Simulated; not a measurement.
# Pt2ErIn, r2SCAN: a self-consistent calculation at fixed positions

Program: an electronic-structure code (development build), plane waves with its own PAW datasets. The cell is a known structure type with other elements put in, then strained and with its atoms displaced. It was generated, and needn't be a real material.

## Input

Lengths are in Å, energies in eV and positions fractional. Keys for the starting density, mixing and convergence are left out.

```yaml
crystal:
  lattice:
    - [-0.035146, 3.361014, 3.37511]
    - [3.319342, -0.01857, 3.358533]
    - [3.293107, 3.318203, 0.007665]
  atoms:
    - { symbol: Pt, position: [0.263666, 0.246708, 0.289752] }
    - { symbol: Pt, position: [0.74136, 0.755862, 0.761932] }
    - { symbol: Er, position: [0.000281, 0.979508, 0.991588] }
    - { symbol: In, position: [0.480731, 0.490536, 0.513549] }
kpoints:
  mp_grid: { grid: [5, 5, 5], shift: [0.0, 0.0, 0.0] }
magnetization:
  spin_polarized: false
scf:
  occupations: { method: fermi_dirac, width: 0.058 }
  lower_state_search: standard
hamiltonian:
  pseudopotentials: { kind: paw }
  xc: r2scan
basis:
  ecutwfc: 500
```

## Result

- Free energy: -42785.2370 eV per cell, -10696.3093 eV per atom (its zero depends on the PAW datasets)
- Energy extrapolated to zero smearing: -42785.1480 eV per cell
- Valence electrons: 71
- k-points at the start of the run: 63
- Spin: not polarised

Electrons near each atom are the smooth valence density's integral over a sphere (radii in Å: Pt 1.40, Er 1.40, In 1.40). The spheres may overlap, only waves up to 11 Å⁻¹ are summed, and the values aren't ionic charges.

| Atom | Electrons |
|---|---|
| Pt 1 | 17.10 |
| Pt 2 | 17.07 |
| Er 3 | 20.18 |
| In 4 | 11.57 |

Long-wave Fourier components of the smooth valence density, as its integral over the cell times exp(-iG·r), in electrons:

| h k l | d, Å | Re | Im |
|---|---|---|---|
| 1 0 0 | 3.899 | 5.84 | -1.10 |
| 0 1 0 | 3.874 | 8.26 | 1.61 |
| 1 1 1 | 3.844 | 10.7 | 1.50 |
| 0 0 1 | 3.833 | 5.33 | 2.03 |
| 1 1 0 | 3.363 | -0.46 | 4.06 |
| 1 0 1 | 3.348 | 0.45 | 5.33 |
| 0 1 1 | 3.323 | -0.04 | 6.67 |
| 2 1 1 | 2.381 | 33.9 | 0.11 |
| 1 -1 0 | 2.381 | 34.7 | -1.35 |
| 1 0 -1 | 2.367 | 34.3 | 2.98 |
| 0 1 -1 | 2.364 | 34.2 | 4.30 |
| 1 2 1 | 2.361 | 33.5 | 1.37 |
| 1 1 2 | 2.337 | 32.5 | -2.65 |
| 2 1 0 | 2.034 | 7.12 | -0.21 |

This state isn't known to be the ground state.
